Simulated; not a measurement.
# PtMg2PrGa2Se4Cd, PBE: a self-consistent calculation at fixed positions

Program: an electronic-structure code (development build), plane waves with its own PAW datasets. The cell is a stack of two films. It was generated, and needn't be a real material.

## Input

Lengths are in Å, energies in eV and positions fractional. Keys for the starting density, mixing and convergence are left out.

```yaml
crystal:
  lattice:
    - [5.067814, -0.070923, -0.071809]
    - [0.070923, -5.107334, 0.090266]
    - [-0.13211, -0.166065, 9.21782]
  atoms:
    - { symbol: Pt, position: [0.277746, 0.913, 0.24728] }
    - { symbol: Mg, position: [0.201878, 0.456308, 0.075251] }
    - { symbol: Mg, position: [0.773073, 0.932979, 0.080743] }
    - { symbol: Pr, position: [0.69122, 0.4477, 0.253298] }
    - { symbol: Ga, position: [0.530746, 0.720328, 0.761373] }
    - { symbol: Se, position: [0.748845, 0.470446, 0.877448] }
    - { symbol: Se, position: [0.238403, 0.387691, 0.653484] }
    - { symbol: Se, position: [0.177787, 0.949704, 0.87013] }
    - { symbol: Se, position: [0.736909, 0.005727, 0.661197] }
    - { symbol: Ga, position: [0.538834, 0.184048, 0.459705] }
    - { symbol: Cd, position: [0.000631, 0.706292, 0.470688] }
kpoints:
  mp_grid: { grid: [4, 4, 2], shift: [0.0, 0.5, 0.5] }
magnetization:
  spin_polarized: false
scf:
  occupations: { method: fermi_dirac, width: 0.1077 }
  lower_state_search: "off"
hamiltonian:
  pseudopotentials: { kind: paw }
  xc: pbe
basis:
  ecutwfc: 420
```

## Result

- Free energy: -60998.9259 eV per cell, -5545.3569 eV per atom (its zero depends on the PAW datasets)
- Energy extrapolated to zero smearing: -60998.5831 eV per cell
- Valence electrons: 161
- k-points at the start of the run: 16
- Spin: not polarised

Electrons near each atom are the smooth valence density's integral over a sphere (radii in Å: Pt 1.40, Mg 1.40, Pr 1.40, Ga 1.40, Se 1.40, Cd 1.40). The spheres may overlap, only waves up to 11 Å⁻¹ are summed, and the values aren't ionic charges.

| Atom | Electrons |
|---|---|
| Pt 1 | 16.79 |
| Mg 2 | 8.87 |
| Mg 3 | 8.87 |
| Pr 4 | 10.65 |
| Ga 5 | 13.34 |
| Se 6 | 15.46 |
| Se 7 | 15.03 |
| Se 8 | 15.00 |
| Se 9 | 15.53 |
| Ga 10 | 12.38 |
| Cd 11 | 18.84 |

Long-wave Fourier components of the smooth valence density, as its integral over the cell times exp(-iG·r), in electrons:

| h k l | d, Å | Re | Im |
|---|---|---|---|
| 0 0 1 | 9.210 | -8.41 | 15.3 |
| 0 1 0 | 5.103 | 4.22 | 15.5 |
| 1 0 0 | 5.065 | -1.12 | 0.28 |
| 0 0 2 | 4.605 | -10.7 | 1.18 |
| 0 1 1 | 4.534 | -0.67 | -1.19 |
| 1 0 -1 | 4.494 | 8.46 | 2.19 |
| 0 1 -1 | 4.397 | -3.34 | 5.57 |
| 1 0 1 | 4.384 | -7.57 | -3.71 |
| 1 1 0 | 3.647 | -1.18 | 11.2 |
| 1 -1 0 | 3.545 | -5.42 | -17.5 |
| 0 1 2 | 3.482 | -16.2 | -8.31 |
| 1 0 -2 | 3.458 | 24.3 | 3.97 |
| 1 1 1 | 3.397 | 14.3 | -41.5 |
| 1 1 -1 | 3.386 | 10.0 | -32.6 |

This state isn't known to be the ground state.
